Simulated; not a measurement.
# Ge4W2CaGaHSi, PBE: a self-consistent calculation at fixed positions

Program: an electronic-structure code (development build), plane waves with its own PAW datasets. The cell is a stack of two films. It was generated, and needn't be a real material.

## Input

Lengths are in Å, energies in eV and positions fractional. Keys for the starting density, mixing and convergence are left out.

```yaml
crystal:
  lattice:
    - [4.394768, 0.002883, 0.002526]
    - [1.598666, -3.326207, 0.000382]
    - [0.006561, 0.001853, 11.45789]
  atoms:
    - { symbol: Ge, position: [0.003703, 0.863683, 0.213621] }
    - { symbol: Ge, position: [0.269955, 0.793793, 0.49871] }
    - { symbol: Ge, position: [0.152315, 0.343224, 0.042452] }
    - { symbol: Ge, position: [0.413607, 0.164948, 0.30383] }
    - { symbol: W, position: [0.56404, 0.5991, 0.134387] }
    - { symbol: W, position: [0.834927, 0.485406, 0.401054] }
    - { symbol: Ca, position: [0.265372, 0.534788, 0.665469] }
    - { symbol: Ga, position: [0.9514, 0.237532, 0.898129] }
    - { symbol: H, position: [0.906985, 0.244098, 0.61822] }
    - { symbol: Si, position: [0.610782, 0.898778, 0.853598] }
kpoints:
  mp_grid: { grid: [5, 5, 2], shift: [0.0, 0.5, 0.0] }
magnetization:
  spin_polarized: false
scf:
  occupations: { method: fermi_dirac }
  lower_state_search: "off"
hamiltonian:
  pseudopotentials: { kind: paw }
  xc: pbe
basis:
  ecutwfc: 420
```

## Result

- Free energy: -44193.2074 eV per cell, -4419.3207 eV per atom (its zero depends on the PAW datasets)
- Energy extrapolated to zero smearing: -44193.1231 eV per cell
- Valence electrons: 112
- k-points at the start of the run: 26
- Spin: not polarised

Electrons near each atom are the smooth valence density's integral over a sphere (radii in Å: Ge 1.40, W 1.40, Ca 1.40, Ga 1.40, H 0.66, Si 1.40). The spheres may overlap, only waves up to 11 Å⁻¹ are summed, and the values aren't ionic charges.

| Atom | Electrons |
|---|---|
| Ge 1 | 13.46 |
| Ge 2 | 13.40 |
| Ge 3 | 13.62 |
| Ge 4 | 13.37 |
| W 5 | 12.61 |
| W 6 | 12.40 |
| Ca 7 | 8.82 |
| Ga 8 | 12.76 |
| H 9 | 0.59 |
| Si 10 | 3.30 |

Long-wave Fourier components of the smooth valence density, as its integral over the cell times exp(-iG·r), in electrons:

| h k l | d, Å | Re | Im |
|---|---|---|---|
| 0 0 1 | 11.458 | 2.91 | -28.1 |
| 0 0 2 | 5.729 | 3.31 | 1.39 |
| 1 0 0 | 3.962 | 11.1 | -16.2 |
| 0 0 3 | 3.819 | -3.90 | 3.07 |
| 1 0 1 | 3.746 | 12.3 | 10.9 |
| 1 0 -1 | 3.743 | 8.48 | 1.47 |
| 1 1 0 | 3.363 | 2.39 | -9.97 |
| 0 1 0 | 3.327 | -9.91 | -3.82 |
| 1 0 2 | 3.261 | -5.88 | -1.70 |
| 1 0 -2 | 3.257 | 19.6 | -13.5 |
| 1 1 1 | 3.228 | -5.13 | 1.85 |
| 1 1 -1 | 3.227 | -11.3 | -10.5 |
| 0 1 -1 | 3.196 | -6.61 | -12.6 |
| 0 1 1 | 3.195 | 2.51 | -20.9 |

This state isn't known to be the ground state.
